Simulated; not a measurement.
# Tb3AlF6, PBE: a self-consistent calculation at fixed positions

Program: an electronic-structure code (development build), plane waves with its own PAW datasets. The cell is a known structure type with other elements put in, at an estimated volume. It was generated, and needn't be a real material.

## Input

Lengths are in Å, energies in eV and positions fractional. Keys for the starting density, mixing and convergence are left out.

```yaml
crystal:
  lattice:
    - [0.0, 4.134353, 4.134353]
    - [4.134353, 0.0, 4.134353]
    - [4.134353, 4.134353, 0.0]
  atoms:
    - { symbol: Tb, position: [0.0, 0.0, 0.0] }
    - { symbol: Tb, position: [0.25, 0.25, 0.25] }
    - { symbol: Tb, position: [0.75, 0.75, 0.75] }
    - { symbol: Al, position: [0.5, 0.5, 0.5] }
    - { symbol: F, position: [0.2838, 0.2838, 0.7162] }
    - { symbol: F, position: [0.7162, 0.7162, 0.2838] }
    - { symbol: F, position: [0.7162, 0.2838, 0.2838] }
    - { symbol: F, position: [0.2838, 0.7162, 0.7162] }
    - { symbol: F, position: [0.2838, 0.7162, 0.2838] }
    - { symbol: F, position: [0.7162, 0.2838, 0.7162] }
kpoints:
  mp_grid: { grid: [4, 4, 4], shift: [0.0, 0.0, 0.0] }
magnetization:
  spin_polarized: false
scf:
  occupations: { method: fermi_dirac, width: 0.1381 }
  lower_state_search: "off"
hamiltonian:
  pseudopotentials: { kind: paw }
  xc: pbe
basis:
  ecutwfc: 420
```

## Result

- Free energy: -35212.9795 eV per cell, -3521.2979 eV per atom (its zero depends on the PAW datasets)
- Energy extrapolated to zero smearing: -35211.1605 eV per cell
- Valence electrons: 102
- k-points at the start of the run: 8
- Spin: not polarised

Electrons near each atom are the smooth valence density's integral over a sphere (radii in Å: Tb 1.40, Al 1.40, F 0.96). The spheres may overlap, only waves up to 11 Å⁻¹ are summed, and the values aren't ionic charges.

| Atom | Electrons |
|---|---|
| Tb 1 | 17.12 |
| Tb 2 | 16.96 |
| Tb 3 | 16.96 |
| Al 4 | 5.12 |
| F 5 | 6.78 |
| F 6 | 6.78 |
| F 7 | 6.78 |
| F 8 | 6.78 |
| F 9 | 6.78 |
| F 10 | 6.78 |

Long-wave Fourier components of the smooth valence density, as its integral over the cell times exp(-iG·r), in electrons:

| h k l | d, Å | Re | Im |
|---|---|---|---|
| 0 0 1 | 4.774 | 5.79 | 0.00 |
| 0 1 0 | 4.774 | 5.79 | 0.00 |
| 1 0 0 | 4.774 | 5.79 | 0.00 |
| 1 1 1 | 4.774 | 5.79 | 0.00 |
| 0 1 1 | 4.134 | 0.20 | 0.00 |
| 1 0 1 | 4.134 | 0.20 | 0.00 |
| 1 1 0 | 4.134 | 0.20 | 0.00 |
| 0 1 -1 | 2.923 | 26.2 | 0.00 |
| 1 0 -1 | 2.923 | 26.2 | 0.00 |
| 1 1 2 | 2.923 | 26.2 | 0.00 |
| 1 2 1 | 2.923 | 26.2 | 0.00 |
| 1 -1 0 | 2.923 | 26.2 | 0.00 |
| 2 1 1 | 2.923 | 26.2 | 0.00 |
| 0 1 2 | 2.493 | 11.6 | 0.00 |

This state isn't known to be the ground state.
